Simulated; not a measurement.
# Pd2I2N2H6, LDA +U: a self-consistent calculation at fixed positions

Program: an electronic-structure code (development build), plane waves with its own PAW datasets. The cell is a known structure type with other elements put in, at an estimated volume. It was generated, and needn't be a real material.

## Input

Lengths are in Å, energies in eV and positions fractional. Keys for the starting density, mixing and convergence are left out.

```yaml
crystal:
  lattice:
    - [4.30527916, 0.0, 0.0]
    - [0.0, 6.03012175, 0.0]
    - [-0.91192099, 0.0, 6.87757316]
  atoms:
    - { symbol: Pd, position: [0.66743, 0.25, 0.03322], spin: 1.0 }
    - { symbol: Pd, position: [0.33257, 0.75, 0.96678], spin: 1.0 }
    - { symbol: I, position: [0.0431, 0.25, 0.76817], spin: 0.0 }
    - { symbol: I, position: [0.9569, 0.75, 0.23183], spin: 0.0 }
    - { symbol: "N", position: [0.4612, 0.25, 0.315], spin: 0.0 }
    - { symbol: "N", position: [0.5388, 0.75, 0.685], spin: 0.0 }
    - { symbol: H, position: [0.633923, 0.25, 0.436314], spin: 0.0 }
    - { symbol: H, position: [0.366077, 0.75, 0.563686], spin: 0.0 }
    - { symbol: H, position: [0.335108, 0.398626, 0.313801], spin: 0.0 }
    - { symbol: H, position: [0.664892, 0.898626, 0.686199], spin: 0.0 }
    - { symbol: H, position: [0.664892, 0.601374, 0.686199], spin: 0.0 }
    - { symbol: H, position: [0.335108, 0.101374, 0.313801], spin: 0.0 }
kpoints:
  mp_grid: { grid: [4, 3, 3], shift: [0.5, 0.5, 0.5] }
magnetization:
  spin_polarized: true
scf:
  occupations: { method: methfessel_paxton, width: 0.0262 }
  lower_state_search: "off"
hamiltonian:
  pseudopotentials: { kind: paw }
  xc: lda
  hubbard: { projectors: atomic, sites: [{ species: Pd, l: d, u_eff: 1.54 }] }
basis:
  ecutwfc: 420
```

## Result

- Free energy: -29243.1604 eV per cell, -2436.9300 eV per atom (its zero depends on the PAW datasets)
- Energy extrapolated to zero smearing: -29243.1605 eV per cell
- Valence electrons: 86
- k-points at the start of the run: 12
- Spin: collinear
- Total spin moment of the cell: about 1.8 μB

Electrons near each atom are the smooth valence density's integral over a sphere (radii in Å: Pd 1.40, I 1.40, N 1.02, H 0.66). The spheres may overlap, only waves up to 11 Å⁻¹ are summed, and the values aren't ionic charges. The spin moments are the program's own, from other spheres that don't overlap.

| Atom | Electrons | Spin moment, μB |
|---|---|---|
| Pd 1 | 17.08 | 0.48 |
| Pd 2 | 17.08 | 0.48 |
| I 3 | 15.08 | 0.11 |
| I 4 | 15.08 | 0.11 |
| N 5 | 5.35 | 0.02 |
| N 6 | 5.35 | 0.02 |
| H 7 | 0.89 | 0.00 |
| H 8 | 0.89 | 0.00 |
| H 9 | 0.88 | 0.00 |
| H 10 | 0.88 | 0.00 |
| H 11 | 0.88 | 0.00 |
| H 12 | 0.88 | 0.00 |

Long-wave Fourier components of the smooth valence density, as its integral over the cell times exp(-iG·r), in electrons:

| h k l | d, Å | Re | Im |
|---|---|---|---|
| 0 0 1 | 6.878 | 29.1 | 0.00 |
| 0 1 1 | 4.534 | 10.1 | 0.00 |
| 0 1 -1 | 4.534 | -10.1 | 0.00 |
| 1 0 0 | 4.268 | 0.05 | 0.00 |
| 1 0 -1 | 3.861 | -14.2 | 0.00 |
| 1 1 0 | 3.484 | 14.2 | 0.00 |
| 1 -1 0 | 3.484 | -14.2 | 0.00 |
| 0 0 2 | 3.439 | -4.43 | 0.00 |
| 1 0 1 | 3.430 | 1.46 | 0.00 |
| 1 1 -1 | 3.252 | -9.88 | 0.00 |
| 1 -1 -1 | 3.252 | 9.88 | 0.00 |
| 0 2 0 | 3.015 | -51.0 | 0.00 |
| 0 1 2 | 2.987 | 1.91 | 0.00 |
| 0 1 -2 | 2.987 | -1.91 | 0.00 |

This state isn't known to be the ground state.
